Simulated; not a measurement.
# SeHg, a composed functional: a self-consistent calculation at fixed positions

Program: an electronic-structure code (development build), plane waves with its own PAW datasets. The cell is a known structure type with other elements put in, at an estimated volume, with no exact symmetry. It was generated, and needn't be a real material.

## Input

Lengths are in Å, energies in eV and positions fractional. Keys for the starting density, mixing and convergence are left out.

```yaml
crystal:
  lattice:
    - [0.00585752, 2.84478464, 2.87519764]
    - [2.87864038, -0.03028376, 2.91133992]
    - [2.9297277, 2.93201424, -0.08137108]
  atoms:
    - { symbol: Se, position: [0.237943, 0.280302, 0.224654] }
    - { symbol: Hg, position: [0.927278, 0.051519, 0.020908] }
kpoints:
  mp_grid: { grid: [5, 5, 5], shift: [0.5, 0.5, 0.0] }
magnetization:
  spin_polarized: false
scf:
  occupations: { method: fermi_dirac }
  lower_state_search: "off"
hamiltonian:
  pseudopotentials: { kind: paw }
  xc: { exchange: rpw86, correlation: pbe }
basis:
  ecutwfc: 420
```

## Result

- Free energy: -19396.5584 eV per cell, -9698.2792 eV per atom (its zero depends on the PAW datasets)
- Energy extrapolated to zero smearing: -19396.5584 eV per cell
- Valence electrons: 36
- k-points at the start of the run: 63
- Spin: not polarised

Electrons near each atom are the smooth valence density's integral over a sphere (radii in Å: Se 1.40, Hg 1.40). The spheres may overlap, only waves up to 11 Å⁻¹ are summed, and the values aren't ionic charges.

| Atom | Electrons |
|---|---|
| Se 1 | 15.37 |
| Hg 2 | 18.86 |

Long-wave Fourier components of the smooth valence density, as its integral over the cell times exp(-iG·r), in electrons:

| h k l | d, Å | Re | Im |
|---|---|---|---|
| 0 0 1 | 3.448 | 15.6 | -13.5 |
| 0 1 0 | 3.368 | 10.7 | -15.8 |
| 1 1 1 | 3.322 | 13.0 | 11.6 |
| 1 0 0 | 3.313 | 13.0 | -5.60 |
| 1 1 0 | 2.932 | 1.45 | 2.86 |
| 1 0 1 | 2.901 | 1.11 | 1.40 |
| 0 1 1 | 2.901 | 0.22 | -5.01 |
| 0 1 -1 | 2.105 | 15.9 | -4.39 |
| 1 0 -1 | 2.078 | 14.9 | 3.94 |
| 1 1 2 | 2.071 | 16.0 | 0.55 |
| 1 2 1 | 2.047 | 15.5 | -3.71 |
| 1 -1 0 | 2.032 | 13.3 | 7.72 |
| 2 1 1 | 2.022 | 14.9 | 4.47 |
| 1 1 -1 | 1.795 | 4.30 | -4.98 |

This state isn't known to be the ground state.
